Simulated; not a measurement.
# MgTiF5, PBEsol: a self-consistent calculation at fixed positions

Program: an electronic-structure code (development build), plane waves with its own PAW datasets. The cell is a known structure type with other elements put in, at an estimated volume. It was generated, and needn't be a real material.

## Input

Lengths are in Å, energies in eV and positions fractional. Keys for the starting density, mixing and convergence are left out.

```yaml
crystal:
  lattice:
    - [0.0, 0.0, 3.53815302]
    - [3.62902894, -3.05731179, 1.76907601]
    - [3.62902894, 3.05731179, -1.76907601]
  atoms:
    - { symbol: Mg, position: [0.0, 0.0, 0.0] }
    - { symbol: Ti, position: [0.0, 0.5, 0.5] }
    - { symbol: F, position: [0.0, 0.74, 0.74] }
    - { symbol: F, position: [0.0, 0.26, 0.26] }
    - { symbol: F, position: [0.5, 0.5, 0.5] }
    - { symbol: F, position: [0.71, 0.79, 0.21] }
    - { symbol: F, position: [0.29, 0.21, 0.79] }
kpoints:
  mp_grid: { grid: [6, 4, 4], shift: [0.5, 0.0, 0.0] }
magnetization:
  spin_polarized: false
scf:
  occupations: { method: fermi_dirac }
  lower_state_search: "off"
hamiltonian:
  pseudopotentials: { kind: paw }
  xc: pbesol
basis:
  ecutwfc: 420
```

## Result

- Free energy: -8394.9574 eV per cell, -1199.2796 eV per atom (its zero depends on the PAW datasets)
- Energy extrapolated to zero smearing: -8394.9038 eV per cell
- Valence electrons: 57
- k-points at the start of the run: 30
- Spin: not polarised

Electrons near each atom are the smooth valence density's integral over a sphere (radii in Å: Mg 1.40, Ti 1.40, F 0.96). The spheres may overlap, only waves up to 11 Å⁻¹ are summed, and the values aren't ionic charges.

| Atom | Electrons |
|---|---|
| Mg 1 | 9.57 |
| Ti 2 | 14.48 |
| F 3 | 6.85 |
| F 4 | 6.85 |
| F 5 | 6.91 |
| F 6 | 6.82 |
| F 7 | 6.82 |

Long-wave Fourier components of the smooth valence density, as its integral over the cell times exp(-iG·r), in electrons:

| h k l | d, Å | Re | Im |
|---|---|---|---|
| 0 1 0 | 4.676 | -5.15 | 0.00 |
| 0 0 1 | 4.676 | -5.15 | 0.00 |
| 0 1 1 | 3.629 | 21.8 | 0.00 |
| 1 0 -1 | 3.180 | -6.81 | 0.00 |
| 1 1 0 | 3.180 | -6.81 | 0.00 |
| 1 0 0 | 3.062 | 17.3 | 0.00 |
| 1 1 -1 | 3.062 | 17.3 | 0.00 |
| 0 1 -1 | 3.057 | 21.5 | 0.00 |
| 1 1 1 | 2.340 | -4.02 | 0.00 |
| 1 2 0 | 2.340 | -4.02 | 0.00 |
| 1 -1 -1 | 2.340 | -4.02 | 0.00 |
| 1 0 -2 | 2.340 | -4.02 | 0.00 |
| 0 2 0 | 2.338 | -0.51 | 0.00 |
| 0 0 2 | 2.338 | -0.51 | 0.00 |

This state isn't known to be the ground state.
